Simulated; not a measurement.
# Ni2H2Bi, PBE: a self-consistent calculation at fixed positions

Program: an electronic-structure code (development build), plane waves with its own PAW datasets. The cell is a known structure type with other elements put in, at an estimated volume. It was generated, and needn't be a real material.

## Input

Lengths are in Å, energies in eV and positions fractional. Keys for the starting density, mixing and convergence are left out.

```yaml
crystal:
  lattice:
    - [3.948556, 0.0, 0.0]
    - [-1.974278, 3.419551, 0.0]
    - [0.0, 0.0, 4.0312]
  atoms:
    - { symbol: Ni, position: [0.3333, 0.6667, 0.5] }
    - { symbol: Ni, position: [0.6666, 0.3333, 0.5] }
    - { symbol: H, position: [0.6667, 0.3333, 0.0] }
    - { symbol: H, position: [0.3334, 0.6667, 0.0] }
    - { symbol: Bi, position: [0.0, 0.0, 0.0] }
kpoints:
  mp_grid: { grid: [5, 5, 5], shift: [0.0, 0.0, 0.0] }
magnetization:
  spin_polarized: false
scf:
  occupations: { method: fermi_dirac }
  lower_state_search: "off"
hamiltonian:
  pseudopotentials: { kind: paw }
  xc: pbe
basis:
  ecutwfc: 420
```

## Result

- Free energy: -24105.1033 eV per cell, -4821.0207 eV per atom (its zero depends on the PAW datasets)
- Energy extrapolated to zero smearing: -24105.0553 eV per cell
- Valence electrons: 53
- k-points at the start of the run: 27
- Spin: not polarised

Electrons near each atom are the smooth valence density's integral over a sphere (radii in Å: Ni 1.38, H 0.66, Bi 1.40). The spheres may overlap, only waves up to 11 Å⁻¹ are summed, and the values aren't ionic charges.

| Atom | Electrons |
|---|---|
| Ni 1 | 17.73 |
| Ni 2 | 17.73 |
| H 3 | 0.62 |
| H 4 | 0.62 |
| Bi 5 | 12.80 |

Long-wave Fourier components of the smooth valence density, as its integral over the cell times exp(-iG·r), in electrons:

| h k l | d, Å | Re | Im |
|---|---|---|---|
| 0 0 1 | 4.031 | -18.8 | 0.00 |
| 0 1 0 | 3.420 | -6.20 | 0.00 |
| 1 0 0 | 3.420 | -6.21 | 0.00 |
| 1 -1 0 | 3.420 | -6.21 | 0.00 |
| 0 1 1 | 2.608 | 18.7 | 0.00 |
| 0 1 -1 | 2.608 | 18.7 | 0.00 |
| 1 0 1 | 2.608 | 18.7 | 0.00 |
| 1 0 -1 | 2.608 | 18.7 | 0.00 |
| 1 -1 1 | 2.608 | 18.7 | 0.00 |
| 1 -1 -1 | 2.608 | 18.7 | 0.00 |
| 0 0 2 | 2.016 | 26.3 | 0.00 |
| 1 1 0 | 1.974 | 25.9 | 0.01 |
| 1 -2 0 | 1.974 | 25.9 | 0.01 |
| 2 -1 0 | 1.974 | 25.9 | 0.01 |

This state isn't known to be the ground state.
